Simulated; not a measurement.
# Zn2, PBE: a self-consistent calculation at fixed positions

Program: an electronic-structure code (development build), plane waves with its own PAW datasets. The system is an isolated atom, molecule or cluster in a periodic box.

## Input

Lengths are in Å, energies in eV and positions fractional. Keys for the starting density, mixing and convergence are left out.

```yaml
crystal:
  lattice:
    - [8.819154, 0.0, 0.0]
    - [0.0, 6.912854, 0.0]
    - [0.0, 0.0, 9.23548]
  atoms:
    - { symbol: Zn, position: [0.444225, 0.509703, 0.842569] }
    - { symbol: Zn, position: [0.379804, 0.654761, 0.499085] }
kpoints:
  mp_grid: { grid: [1, 1, 1], shift: [0.0, 0.0, 0.0] }
magnetization:
  spin_polarized: false
scf:
  occupations: { method: fermi_dirac }
  lower_state_search: "off"
hamiltonian:
  pseudopotentials: { kind: paw }
  xc: pbe
basis:
  ecutwfc: 420
```

## Result

- Free energy: -6635.9248 eV per cell, -3317.9624 eV per atom (its zero depends on the PAW datasets)
- Energy extrapolated to zero smearing: -6635.9248 eV per cell
- Valence electrons: 24
- k-points at the start of the run: 1
- Spin: not polarised

Electrons near each atom are the smooth valence density's integral over a sphere (radii in Å: Zn 1.40). The spheres may overlap, only waves up to 11 Å⁻¹ are summed, and the values aren't ionic charges.

| Atom | Electrons |
|---|---|
| Zn 1 | 10.83 |
| Zn 2 | 10.83 |

Long-wave Fourier components of the smooth valence density, as its integral over the cell times exp(-iG·r), in electrons:

| h k l | d, Å | Re | Im |
|---|---|---|---|
| 0 0 1 | 9.236 | -5.15 | 9.48 |
| 1 0 0 | 8.819 | -19.0 | -11.7 |
| 0 1 0 | 6.913 | -17.2 | 9.79 |
| 1 0 1 | 6.378 | 5.39 | -3.09 |
| 1 0 -1 | 6.378 | -0.77 | 13.9 |
| 0 1 1 | 5.534 | -0.33 | -17.2 |
| 0 1 -1 | 5.534 | 0.65 | 0.40 |
| 1 1 0 | 5.441 | 20.4 | 0.74 |
| 1 -1 0 | 5.441 | 8.01 | 14.6 |
| 1 1 1 | 4.688 | -7.00 | 11.8 |
| 1 1 -1 | 4.688 | -2.13 | -4.29 |
| 1 -1 1 | 4.688 | 3.35 | -0.01 |
| 1 -1 -1 | 4.688 | 10.0 | -15.6 |
| 0 0 2 | 4.618 | 6.10 | 9.39 |

This state isn't known to be the ground state.
